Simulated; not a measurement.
# Ir2Cr2, PBE with spin-orbit coupling: a self-consistent calculation at fixed positions

Program: an electronic-structure code (development build), plane waves with its own PAW datasets. The cell is a known structure type with other elements put in, at an estimated volume. It was generated, and needn't be a real material.

## Input

Lengths are in Å, energies in eV and positions fractional. Keys for the starting density, mixing and convergence are left out.

```yaml
crystal:
  lattice:
    - [1.739652, 3.013165, 0.0]
    - [-1.739652, 3.013165, 0.0]
    - [0.0, 0.0, 4.92173]
  atoms:
    - { symbol: Ir, position: [0.0, 0.0, 0.0] }
    - { symbol: Ir, position: [0.0, 0.0, 0.5] }
    - { symbol: Cr, position: [0.3333, 0.3334, 0.25], spin: 2.13, spin_axis: [0.0, 0.0, 1.0] }
    - { symbol: Cr, position: [0.6666, 0.6667, 0.75], spin: 2.13, spin_axis: [1.0, 0.0, 0.0] }
kpoints:
  mp_grid: { grid: [6, 6, 4], shift: [0.0, 0.0, 0.0] }
magnetization:
  noncollinear: true
  spin_orbit: true
scf:
  occupations: { method: fermi_dirac, width: 0.0693 }
hamiltonian:
  pseudopotentials: { kind: paw_fr }
  xc: pbe
basis:
  ecutwfc: 420
```

## Result

The moments were held by a constraint that the input above leaves out: spin_locking {"lock_directions": true}.

- Free energy: -30686.0110 eV per cell, -7671.5027 eV per atom (its zero depends on the PAW datasets)
- Energy extrapolated to zero smearing: -30685.9641 eV per cell
- Valence electrons: 62
- k-points at the start of the run: 144
- Spin: spinor wavefunctions
- Total spin moment of the cell: about (0.8, 0.0, 0.8) μB

Electrons near each atom are the smooth valence density's integral over a sphere (radii in Å: Ir 1.40, Cr 1.40). The spheres may overlap, only waves up to 11 Å⁻¹ are summed, and the values aren't ionic charges. The spin moments are the program's own, under a smooth weight round each atom that overlaps its neighbours', so an atom can show some of a neighbour's spin and they needn't add up to the total.

| Atom | Electrons | Spin moment (x, y, z), μB |
|---|---|---|
| Ir 1 | 16.87 | 0.01, 0.00, 0.01 |
| Ir 2 | 16.87 | 0.01, 0.00, 0.01 |
| Cr 3 | 14.49 | 0.00, 0.00, 0.76 |
| Cr 4 | 14.49 | 0.77, 0.00, 0.00 |

Long-wave Fourier components of the smooth valence density, as its integral over the cell times exp(-iG·r), in electrons:

| h k l | d, Å | Re | Im |
|---|---|---|---|
| 1 0 0 | 3.013 | 10.5 | 0.00 |
| 0 1 0 | 3.013 | 10.5 | 0.00 |
| 1 1 0 | 3.013 | 10.5 | 0.00 |
| 0 1 1 | 2.570 | -14.5 | 0.00 |
| 0 1 -1 | 2.570 | 14.5 | 0.00 |
| 1 0 1 | 2.570 | -14.5 | 0.00 |
| 1 0 -1 | 2.570 | 14.5 | 0.00 |
| 1 1 1 | 2.570 | 14.5 | 0.00 |
| 1 1 -1 | 2.570 | -14.5 | 0.00 |
| 0 0 2 | 2.461 | -0.31 | 0.00 |
| 1 0 2 | 1.906 | 16.5 | 0.00 |
| 1 0 -2 | 1.906 | 16.5 | 0.00 |
| 0 1 2 | 1.906 | 16.5 | 0.00 |
| 0 1 -2 | 1.906 | 16.5 | 0.00 |
